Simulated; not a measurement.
# KAuF6, r2SCAN: a self-consistent calculation at fixed positions

Program: an electronic-structure code (development build), plane waves with its own PAW datasets. The cell is a slab in vacuum. It was generated, and needn't be a real material.

## Input

Lengths are in Å, energies in eV and positions fractional. Keys for the starting density, mixing and convergence are left out.

```yaml
crystal:
  lattice:
    - [5.008729, 0.0, 0.0]
    - [-0.728684, 5.024517, 0.0]
    - [0.0, 0.0, 21.10373792]
  atoms:
    - { symbol: K, position: [0.432009, 0.436378, 0.46344545] }
    - { symbol: Au, position: [0.838207, 0.867629, 0.57263235] }
    - { symbol: F, position: [0.904245, 0.292062, 0.40277225] }
    - { symbol: F, position: [0.299702, 0.976778, 0.41759268] }
    - { symbol: F, position: [0.113918, 0.131197, 0.56799214] }
    - { symbol: F, position: [0.556366, 0.917749, 0.50649997] }
    - { symbol: F, position: [0.994235, 0.63294, 0.50946666] }
    - { symbol: F, position: [0.54352, 0.544602, 0.59722775] }
kpoints:
  mp_grid: { grid: [4, 4, 1], shift: [0.5, 0.5, 0.0] }
magnetization:
  spin_polarized: true
scf:
  occupations: { method: fermi_dirac, width: 0.0173 }
hamiltonian:
  pseudopotentials: { kind: paw }
  xc: r2scan
efield:
  axis: 3
  dipole_correction: true
  amplitude: 0.103
basis:
  ecutwfc: 500
```

## Result

- Free energy: -19554.4605 eV per cell, -2444.3076 eV per atom (its zero depends on the PAW datasets)
- Energy extrapolated to zero smearing: -19554.4605 eV per cell
- Valence electrons: 70
- k-points at the start of the run: 8
- Spin: collinear
- Total spin moment of the cell: about 2.0 μB

Electrons near each atom are the smooth valence density's integral over a sphere (radii in Å: K 1.40, Au 1.40, F 0.96). The spheres may overlap, only waves up to 11 Å⁻¹ are summed, and the values aren't ionic charges. The spin moments are the program's own, from other spheres that don't overlap.

| Atom | Electrons | Spin moment, μB |
|---|---|---|
| K 1 | 7.83 | 0.00 |
| Au 2 | 18.06 | 0.12 |
| F 3 | 6.35 | 0.81 |
| F 4 | 6.43 | 0.64 |
| F 5 | 6.77 | 0.01 |
| F 6 | 6.61 | 0.06 |
| F 7 | 6.62 | 0.31 |
| F 8 | 6.62 | -0.02 |

Long-wave Fourier components of the smooth valence density, as its integral over the cell times exp(-iG·r), in electrons:

| h k l | d, Å | Re | Im |
|---|---|---|---|
| 0 0 1 | 21.104 | -63.2 | 6.33 |
| 0 0 2 | 10.552 | 45.0 | -11.2 |
| 0 0 3 | 7.035 | -21.3 | 13.5 |
| 0 0 4 | 5.276 | -0.76 | -13.0 |
| 0 1 0 | 5.024 | 7.99 | 8.46 |
| 1 0 0 | 4.957 | 3.96 | 7.56 |
| 0 1 1 | 4.888 | -15.4 | -6.54 |
| 0 1 -1 | 4.888 | 0.83 | -10.2 |
| 1 0 1 | 4.825 | -9.93 | -5.05 |
| 1 0 -1 | 4.825 | 3.31 | -7.87 |
| 0 1 2 | 4.537 | 18.8 | 4.11 |
| 0 1 -2 | 4.537 | -8.43 | 12.1 |
| 1 0 2 | 4.487 | 13.1 | -0.05 |
| 1 0 -2 | 4.487 | -10.1 | 7.27 |

This state isn't known to be the ground state.
